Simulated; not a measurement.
# Ti4Rh4As4, r2SCAN: a self-consistent calculation at fixed positions

Program: an electronic-structure code (development build), plane waves with its own PAW datasets. The cell is a crystal's, with a point defect. It was generated, and needn't be a real material.

## Input

Lengths are in Å, energies in eV and positions fractional. Keys for the starting density, mixing and convergence are left out.

```yaml
crystal:
  lattice:
    - [6.357817, 0.065184, -0.131267]
    - [0.039271, 3.952857, -0.002455]
    - [-0.15311, -0.004754, 7.723775]
  atoms:
    - { symbol: Ti, position: [0.888858, 0.218647, 0.057814] }
    - { symbol: Rh, position: [0.660657, 0.813682, 0.569554] }
    - { symbol: Rh, position: [0.341195, 0.292992, 0.453983] }
    - { symbol: Rh, position: [0.135055, 0.718219, 0.933362] }
    - { symbol: Rh, position: [0.016056, 0.202118, 0.690314] }
    - { symbol: Ti, position: [0.49147, 0.719329, 0.156849] }
    - { symbol: Ti, position: [0.485791, 0.268318, 0.870274] }
    - { symbol: Ti, position: [0.019509, 0.728987, 0.322305] }
    - { symbol: As, position: [0.192836, 0.275724, 0.19837] }
    - { symbol: As, position: [0.272888, 0.756891, 0.662433] }
    - { symbol: As, position: [0.76046, 0.230589, 0.385534] }
    - { symbol: As, position: [0.746154, 0.783335, 0.870457] }
kpoints:
  mp_grid: { grid: [3, 5, 3], shift: [0.0, 0.0, 0.5] }
magnetization:
  spin_polarized: false
scf:
  occupations: { method: fermi_dirac }
  lower_state_search: "off"
hamiltonian:
  pseudopotentials: { kind: paw }
  xc: r2scan
basis:
  ecutwfc: 500
```

## Result

- Free energy: -55142.3402 eV per cell, -4595.1950 eV per atom (its zero depends on the PAW datasets)
- Energy extrapolated to zero smearing: -55142.1820 eV per cell
- Valence electrons: 176
- k-points at the start of the run: 23
- Spin: not polarised

Electrons near each atom are the smooth valence density's integral over a sphere (radii in Å: Ti 1.40, Rh 1.40, As 1.40). The spheres may overlap, only waves up to 11 Å⁻¹ are summed, and the values aren't ionic charges.

| Atom | Electrons |
|---|---|
| Ti 1 | 11.34 |
| Rh 2 | 16.44 |
| Rh 3 | 16.56 |
| Rh 4 | 16.53 |
| Rh 5 | 16.21 |
| Ti 6 | 10.67 |
| Ti 7 | 10.80 |
| Ti 8 | 11.03 |
| As 9 | 15.04 |
| As 10 | 14.53 |
| As 11 | 14.39 |
| As 12 | 14.59 |

Long-wave Fourier components of the smooth valence density, as the integral over the cell of the density times exp(-iG·r), in electrons:

| h k l | d, Å | Re | Im |
|---|---|---|---|
| 0 0 1 | 7.719 | -5.51 | 7.95 |
| 1 0 0 | 6.353 | 9.81 | -7.87 |
| 1 0 -1 | 5.006 | 12.9 | -0.29 |
| 1 0 1 | 4.811 | 6.92 | -2.05 |
| 0 1 0 | 3.952 | 3.21 | -0.42 |
| 0 0 2 | 3.860 | 1.91 | 5.39 |
| 0 1 -1 | 3.519 | 15.6 | 1.09 |
| 0 1 1 | 3.517 | -24.5 | 19.6 |
| 1 1 0 | 3.387 | -1.50 | 6.49 |
| 1 0 -2 | 3.359 | 1.94 | 11.3 |
| 1 -1 0 | 3.326 | 7.75 | 21.4 |
| 1 0 2 | 3.241 | -25.1 | 11.3 |
| 2 0 0 | 3.176 | -14.8 | -8.64 |
| 1 1 -1 | 3.127 | 3.87 | -2.52 |

This state isn't known to be the ground state.
